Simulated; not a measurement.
# Hg2Sb2O8Li2, a composed functional: a self-consistent calculation at fixed positions

Program: an electronic-structure code (development build), plane waves with its own PAW datasets. The cell is a known structure type with other elements put in, then strained and with its atoms displaced. It was generated, and needn't be a real material.

## Input

Lengths are in Å, energies in eV and positions fractional. Keys for the starting density, mixing and convergence are left out.

```yaml
crystal:
  lattice:
    - [4.870491, -0.010209, -0.01886]
    - [-0.010209, 4.836672, -0.005895]
    - [-0.033049, -0.01033, 8.596531]
  atoms:
    - { symbol: Hg, position: [0.50045, 0.991037, 0.163018] }
    - { symbol: Hg, position: [0.000207, 0.49586, 0.839056] }
    - { symbol: Sb, position: [0.002769, 0.500309, 0.255942] }
    - { symbol: Sb, position: [0.510612, 0.998952, 0.73822] }
    - { symbol: O, position: [0.194325, 0.318909, 0.139195] }
    - { symbol: O, position: [0.319775, 0.809469, 0.867529] }
    - { symbol: O, position: [0.818739, 0.68648, 0.135824] }
    - { symbol: O, position: [0.685874, 0.187723, 0.861152] }
    - { symbol: O, position: [0.192814, 0.698814, 0.372717] }
    - { symbol: O, position: [0.701093, 0.798162, 0.63107] }
    - { symbol: O, position: [0.804113, 0.306875, 0.36769] }
    - { symbol: O, position: [0.304362, 0.197086, 0.63457] }
    - { symbol: Li, position: [0.496274, 0.504991, 0.499423] }
    - { symbol: Li, position: [0.999791, 0.004653, 0.500897] }
kpoints:
  mp_grid: { grid: [4, 4, 2], shift: [0.0, 0.5, 0.0] }
magnetization:
  spin_polarized: false
scf:
  occupations: { method: fermi_dirac, width: 0.1224 }
  lower_state_search: "off"
hamiltonian:
  pseudopotentials: { kind: paw }
  xc:
    exchange: { pbe: { weight: 1.0, kappa: 0.968, mu: 0.2023 } }
    correlation: { pbe: { weight: 1.0, beta: 0.0737 } }
basis:
  ecutwfc: 420
```

## Result

- Free energy: -45431.8275 eV per cell, -3245.1305 eV per atom (its zero depends on the PAW datasets)
- Energy extrapolated to zero smearing: -45431.8273 eV per cell
- Valence electrons: 124
- k-points at the start of the run: 16
- Spin: not polarised

Electrons near each atom are the smooth valence density's integral over a sphere (radii in Å: Hg 1.40, Sb 1.40, O 0.95, Li 1.40). The spheres may overlap, only waves up to 11 Å⁻¹ are summed, and the values aren't ionic charges.

| Atom | Electrons |
|---|---|
| Hg 1 | 18.38 |
| Hg 2 | 18.40 |
| Sb 3 | 16.96 |
| Sb 4 | 16.80 |
| O 5 | 5.94 |
| O 6 | 5.83 |
| O 7 | 5.94 |
| O 8 | 5.96 |
| O 9 | 5.94 |
| O 10 | 5.97 |
| O 11 | 5.94 |
| O 12 | 5.95 |
| Li 13 | 3.05 |
| Li 14 | 3.05 |

Long-wave Fourier components of the smooth valence density, as its integral over the cell times exp(-iG·r), in electrons:

| h k l | d, Å | Re | Im |
|---|---|---|---|
| 0 0 1 | 8.596 | 12.0 | -0.09 |
| 1 0 0 | 4.870 | -0.01 | 0.53 |
| 0 1 0 | 4.837 | -0.61 | 0.83 |
| 0 0 2 | 4.298 | -35.9 | -0.54 |
| 1 0 -1 | 4.252 | 1.17 | 6.77 |
| 1 0 1 | 4.223 | -0.95 | -7.03 |
| 0 1 -1 | 4.220 | -1.65 | -6.53 |
| 0 1 1 | 4.211 | 0.54 | 7.01 |
| 1 -1 0 | 3.439 | -47.6 | 1.77 |
| 1 1 0 | 3.425 | -47.7 | 0.08 |
| 1 0 -2 | 3.235 | 0.23 | -25.2 |
| 0 1 -2 | 3.217 | -1.19 | 25.1 |
| 1 0 2 | 3.210 | 0.33 | 23.6 |
| 0 1 2 | 3.209 | 0.80 | -23.6 |

This state isn't known to be the ground state.
